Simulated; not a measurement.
# Zn2I4, PBE: a self-consistent calculation at fixed positions

Program: an electronic-structure code (development build), plane waves with its own PAW datasets. The cell is a known structure type with other elements put in, at an estimated volume. It was generated, and needn't be a real material.

## Input

Lengths are in Å, energies in eV and positions fractional. Keys for the starting density, mixing and convergence are left out.

```yaml
crystal:
  lattice:
    - [4.252174, 0.0, 0.0]
    - [0.0, 4.252174, 0.0]
    - [0.0, 0.0, 12.101669]
  atoms:
    - { symbol: Zn, position: [0.25, 0.75, 0.25] }
    - { symbol: Zn, position: [0.75, 0.25, 0.75] }
    - { symbol: I, position: [0.25, 0.25, 0.3898] }
    - { symbol: I, position: [0.25, 0.25, 0.8898] }
    - { symbol: I, position: [0.75, 0.75, 0.6102] }
    - { symbol: I, position: [0.75, 0.75, 0.1102] }
kpoints:
  mp_grid: { grid: [4, 4, 2], shift: [0.5, 0.5, 0.0] }
magnetization:
  spin_polarized: false
scf:
  occupations: { method: fermi_dirac, width: 0.0724 }
  lower_state_search: "off"
hamiltonian:
  pseudopotentials: { kind: paw }
  xc: pbe
basis:
  ecutwfc: 420
```

## Result

- Free energy: -36693.0998 eV per cell, -6115.5166 eV per atom (its zero depends on the PAW datasets)
- Energy extrapolated to zero smearing: -36693.0998 eV per cell
- Valence electrons: 92
- k-points at the start of the run: 6
- Spin: not polarised

Electrons near each atom are the smooth valence density's integral over a sphere (radii in Å: Zn 1.40, I 1.40). The spheres may overlap, only waves up to 11 Å⁻¹ are summed, and the values aren't ionic charges.

| Atom | Electrons |
|---|---|
| Zn 1 | 11.04 |
| Zn 2 | 11.04 |
| I 3 | 15.08 |
| I 4 | 15.08 |
| I 5 | 15.08 |
| I 6 | 15.08 |

Long-wave Fourier components of the smooth valence density, as the integral over the cell of the density times exp(-iG·r), in electrons:

| h k l | d, Å | Re | Im |
|---|---|---|---|
| 0 0 2 | 6.051 | -10.6 | 0.00 |
| 0 1 1 | 4.012 | 18.9 | 0.00 |
| 0 1 -1 | 4.012 | -18.9 | 0.00 |
| 1 0 1 | 4.012 | -18.9 | 0.00 |
| 1 0 -1 | 4.012 | 18.9 | 0.00 |
| 0 1 2 | 3.479 | 44.7 | 0.00 |
| 0 1 -2 | 3.479 | -44.7 | 0.00 |
| 1 0 2 | 3.479 | 44.7 | 0.00 |
| 1 0 -2 | 3.479 | -44.7 | 0.00 |
| 0 0 4 | 3.025 | -21.2 | 0.00 |
| 1 1 0 | 3.007 | -23.6 | 0.00 |
| 1 -1 0 | 3.007 | 23.6 | 0.00 |
| 0 1 3 | 2.926 | -16.7 | 0.00 |
| 0 1 -3 | 2.926 | 16.7 | 0.00 |

This state isn't known to be the ground state.
